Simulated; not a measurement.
# YPd2Sn, BLYP: a self-consistent calculation at fixed positions

Program: an electronic-structure code (development build), plane waves with its own PAW datasets. The cell is strained, with displaced atoms. It was generated, and needn't be a real material.

## Input

Lengths are in Å, energies in eV and positions fractional. Keys for the starting density, mixing and convergence are left out.

```yaml
crystal:
  lattice:
    - [0.035341, 3.338394, 3.370152]
    - [3.418616, 0.005566, 3.399927]
    - [3.371785, 3.321338, 0.052397]
  atoms:
    - { symbol: "Y", position: [0.492338, 0.500645, 0.45711] }
    - { symbol: Pd, position: [0.387358, 0.221693, 0.187564], spin: 1.0 }
    - { symbol: Pd, position: [0.734305, 0.781442, 0.746794], spin: 1.0 }
    - { symbol: Sn, position: [0.028441, 0.000408, 0.948156] }
kpoints:
  mp_grid: { grid: [5, 5, 5], shift: [0.0, 0.0, 0.0] }
magnetization:
  spin_polarized: true
scf:
  occupations: { method: methfessel_paxton, width: 0.2877 }
hamiltonian:
  pseudopotentials: { kind: paw }
  xc: blyp
basis:
  ecutwfc: 420
```

## Result

- Free energy: -23879.2871 eV per cell, -5969.8218 eV per atom (its zero depends on the PAW datasets)
- Energy extrapolated to zero smearing: -23879.2862 eV per cell
- Valence electrons: 61
- k-points at the start of the run: 63
- Spin: collinear, with every site's spin moment under 0.01 μB

Electrons near each atom are the smooth valence density's integral over a sphere (radii in Å: Y 1.40, Pd 1.40, Sn 1.40). The spheres may overlap, only waves up to 11 Å⁻¹ are summed, and the values aren't ionic charges.

| Atom | Electrons |
|---|---|
| Y 1 | 9.09 |
| Pd 2 | 17.53 |
| Pd 3 | 17.45 |
| Sn 4 | 12.47 |

Long-wave Fourier components of the smooth valence density, as the integral over the cell of the density times exp(-iG·r), in electrons:

| h k l | d, Å | Re | Im |
|---|---|---|---|
| 1 1 1 | 3.909 | 6.24 | -1.26 |
| 0 1 0 | 3.900 | 8.27 | -0.04 |
| 1 0 0 | 3.855 | -8.92 | 2.67 |
| 0 0 1 | 3.829 | 7.80 | 2.40 |
| 0 1 1 | 3.377 | -8.96 | -0.19 |
| 1 1 0 | 3.358 | -7.70 | 7.98 |
| 1 0 1 | 3.327 | -9.38 | 7.42 |
| 1 2 1 | 2.411 | 28.7 | -1.58 |
| 1 -1 0 | 2.374 | 23.8 | -6.27 |
| 2 1 1 | 2.372 | 23.0 | -7.22 |
| 1 1 2 | 2.366 | 27.3 | 5.34 |
| 0 1 -1 | 2.355 | 27.6 | -7.02 |
| 1 0 -1 | 2.353 | 21.3 | -12.0 |
| 0 2 1 | 2.047 | -5.83 | -0.59 |

This state isn't known to be the ground state.
